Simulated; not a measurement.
# Li2Ta2N2, Hartree-Fock: a self-consistent calculation at fixed positions

Program: an electronic-structure code (development build), plane waves with its own PAW datasets. The cell is a known structure type with other elements put in, at an estimated volume. It was generated, and needn't be a real material.

## Input

Lengths are in Å, energies in eV and positions fractional. Keys for the starting density, mixing and convergence are left out.

```yaml
crystal:
  lattice:
    - [2.984259, 0.0, 0.0]
    - [0.0, 2.984259, 0.0]
    - [0.0, 0.0, 7.555087]
  atoms:
    - { symbol: Li, position: [0.0, 0.5, 0.9] }
    - { symbol: Li, position: [0.5, 0.0, 0.1] }
    - { symbol: Ta, position: [0.0, 0.5, 0.335] }
    - { symbol: Ta, position: [0.5, 0.0, 0.665] }
    - { symbol: "N", position: [0.0, 0.5, 0.617] }
    - { symbol: "N", position: [0.5, 0.0, 0.383] }
kpoints:
  mp_grid: { grid: [4, 4, 2], shift: [0, 0, 0] }
magnetization:
  spin_polarized: false
scf:
  occupations: { method: fermi_dirac }
hamiltonian:
  pseudopotentials: { kind: paw }
  xc: hf
total_charge: 1
basis:
  ecutwfc: 420
```

## Result

The hybrid ran on the mesh above. Its free energy and density were then corrected to a 6×6×3 mesh, by adding the change that a PBE run showed between the two meshes.

- Free energy: -20787.7497 eV per cell, -3464.6249 eV per atom (its zero depends on the PAW datasets)
- Valence electrons: 41
- k-points at the start of the run: 12
- Spin: not polarised

Electrons near each atom are the smooth valence density's integral over a sphere (radii in Å: Li 1.40, Ta 1.40, N 1.02). The spheres may overlap, only waves up to 11 Å⁻¹ are summed, and the values aren't ionic charges.

| Atom | Electrons |
|---|---|
| Li 1 | 3.08 |
| Li 2 | 3.08 |
| Ta 3 | 11.28 |
| Ta 4 | 11.28 |
| N 5 | 5.23 |
| N 6 | 5.23 |

Long-wave Fourier components of the smooth valence density, as its integral over the cell times exp(-iG·r), in electrons:

| h k l | d, Å | Re | Im |
|---|---|---|---|
| 0 0 1 | 7.555 | -14.1 | 0.00 |
| 0 0 2 | 3.777 | -5.64 | 0.00 |
| 0 1 1 | 2.776 | 0.00 | 3.47 |
| 0 1 -1 | 2.776 | 0.00 | -3.47 |
| 1 0 1 | 2.776 | 0.00 | -3.47 |
| 1 0 -1 | 2.776 | 0.00 | 3.47 |
| 0 0 3 | 2.518 | 12.5 | 0.00 |
| 0 1 2 | 2.342 | 0.00 | -5.73 |
| 0 1 -2 | 2.342 | 0.00 | 5.73 |
| 1 0 2 | 2.342 | 0.00 | 5.73 |
| 1 0 -2 | 2.342 | 0.00 | -5.73 |
| 1 1 0 | 2.110 | -15.2 | 0.00 |
| 1 -1 0 | 2.110 | -15.2 | 0.00 |
| 1 1 1 | 2.032 | 4.41 | 0.00 |

This state isn't known to be the ground state.
